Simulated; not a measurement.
# In5CoY, a composed functional: a self-consistent calculation at fixed positions

Program: an electronic-structure code (development build), plane waves with its own PAW datasets. The cell is a known structure type with other elements put in, at an estimated volume. It was generated, and needn't be a real material.

## Input

Lengths are in Å, energies in eV and positions fractional. Keys for the starting density, mixing and convergence are left out.

```yaml
crystal:
  lattice:
    - [4.598705, 0.0, 0.0]
    - [0.0, 4.598705, 0.0]
    - [0.0, 0.0, 7.495273]
  atoms:
    - { symbol: In, position: [0.0, 0.5, 0.3051] }
    - { symbol: In, position: [0.5, 0.0, 0.3051] }
    - { symbol: In, position: [0.0, 0.5, 0.6949] }
    - { symbol: In, position: [0.5, 0.0, 0.6949] }
    - { symbol: Co, position: [0.0, 0.0, 0.5] }
    - { symbol: In, position: [0.5, 0.5, 0.0] }
    - { symbol: "Y", position: [0.0, 0.0, 0.0] }
kpoints:
  mp_grid: { grid: [4, 4, 3], shift: [0.5, 0.5, 0.0] }
magnetization:
  spin_polarized: false
scf:
  occupations: { method: gaussian, width: 0.0236 }
  lower_state_search: "off"
hamiltonian:
  pseudopotentials: { kind: paw }
  xc: { exchange: pbe, correlation: pbe }
basis:
  ecutwfc: 420
```

## Result

- Free energy: -36965.9224 eV per cell, -5280.8461 eV per atom (its zero depends on the PAW datasets)
- Energy extrapolated to zero smearing: -36965.9224 eV per cell
- Valence electrons: 93
- k-points at the start of the run: 6
- Spin: not polarised

Electrons near each atom are the smooth valence density's integral over a sphere (radii in Å: In 1.40, Co 1.39, Y 1.40). The spheres may overlap, only waves up to 11 Å⁻¹ are summed, and the values aren't ionic charges.

| Atom | Electrons |
|---|---|
| In 1 | 11.51 |
| In 2 | 11.51 |
| In 3 | 11.51 |
| In 4 | 11.51 |
| Co 5 | 16.60 |
| In 6 | 11.52 |
| Y 7 | 8.91 |

Long-wave Fourier components of the smooth valence density, as its integral over the cell times exp(-iG·r), in electrons:

| h k l | d, Å | Re | Im |
|---|---|---|---|
| 0 0 1 | 7.495 | -10.8 | 0.00 |
| 0 1 0 | 4.599 | 12.6 | 0.00 |
| 1 0 0 | 4.599 | 12.6 | 0.00 |
| 0 1 1 | 3.920 | -16.6 | 0.00 |
| 0 1 -1 | 3.920 | -16.6 | 0.00 |
| 1 0 1 | 3.920 | -16.6 | 0.00 |
| 1 0 -1 | 3.920 | -16.6 | 0.00 |
| 0 0 2 | 3.748 | 1.98 | 0.00 |
| 1 1 0 | 3.252 | -5.48 | 0.00 |
| 1 -1 0 | 3.252 | -5.48 | 0.00 |
| 1 1 1 | 2.983 | 10.2 | 0.00 |
| 1 1 -1 | 2.983 | 10.2 | 0.00 |
| 1 -1 1 | 2.983 | 10.2 | 0.00 |
| 1 -1 -1 | 2.983 | 10.2 | 0.00 |

This state isn't known to be the ground state.
